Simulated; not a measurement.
# YOs2Si2, HSE06: a self-consistent calculation at fixed positions

Program: an electronic-structure code (development build), plane waves with its own PAW datasets. The cell is strained, with displaced atoms. It was generated, and needn't be a real material.

## Input

Lengths are in Å, energies in eV and positions fractional. Keys for the starting density, mixing and convergence are left out.

```yaml
crystal:
  lattice:
    - [0.022532, 4.218386, -0.007094]
    - [4.250794, 0.022532, 0.012687]
    - [2.121798, 2.12877, -5.001255]
  atoms:
    - { symbol: "Y", position: [0.985212, 0.040422, 0.998913] }
    - { symbol: Os, position: [0.719053, 0.266014, 0.488824], spin: 1.4 }
    - { symbol: Os, position: [0.267836, 0.8146, 0.456667], spin: 1.4 }
    - { symbol: Si, position: [0.363566, 0.388618, 0.27391] }
    - { symbol: Si, position: [0.599126, 0.575621, 0.780798] }
  symmetry: { detect: false, time_reversal: true }
kpoints:
  mp_grid: { grid: [3, 3, 2], shift: [0, 0, 0] }
magnetization:
  spin_polarized: true
scf:
  occupations: { method: gaussian, width: 0.0128 }
hamiltonian:
  pseudopotentials: { kind: paw }
  xc: hse06
basis:
  ecutwfc: 420
```

## Result

The hybrid ran on the mesh above. Its free energy and density were then corrected to a 5×5×4 mesh, by adding the change that a PBE run showed between the two meshes.

- Free energy: -27897.8492 eV per cell, -5579.5698 eV per atom (its zero depends on the PAW datasets)
- Valence electrons: 51
- k-points at the start of the run: 10
- Spin: collinear
- Total spin moment of the cell: about 0.1 μB

Electrons near each atom are the smooth valence density's integral over a sphere (radii in Å: Y 1.40, Os 1.40, Si 1.40). The spheres may overlap, only waves up to 11 Å⁻¹ are summed, and the values aren't ionic charges. The spin moments are the program's own, from other spheres that don't overlap.

| Atom | Electrons | Spin moment, μB |
|---|---|---|
| Y 1 | 8.76 | 0.02 |
| Os 2 | 15.03 | 0.04 |
| Os 3 | 15.02 | 0.08 |
| Si 4 | 4.36 | 0.00 |
| Si 5 | 3.53 | 0.00 |

Long-wave Fourier components of the smooth valence density, as its integral over the cell times exp(-iG·r), in electrons:

| h k l | d, Å | Re | Im |
|---|---|---|---|
| 0 0 1 | 5.004 | -17.3 | -4.43 |
| 0 1 0 | 3.921 | 6.79 | -2.96 |
| 0 1 1 | 3.904 | 3.26 | -1.43 |
| 1 0 1 | 3.892 | 5.25 | 1.08 |
| 1 0 0 | 3.882 | 0.44 | 0.14 |
| 1 1 1 | 3.010 | -10.6 | 0.05 |
| 1 -1 0 | 2.978 | -10.4 | -3.57 |
| 0 1 -1 | 2.632 | 1.36 | 0.72 |
| 1 0 2 | 2.621 | 5.96 | 0.52 |
| 0 1 2 | 2.617 | 4.52 | -1.34 |
| 1 0 -1 | 2.612 | 9.07 | 0.09 |
| 1 1 0 | 2.582 | 18.7 | -3.68 |
| 1 1 2 | 2.577 | 18.9 | 1.35 |
| 1 -1 1 | 2.567 | 17.5 | 8.18 |

This state isn't known to be the ground state.
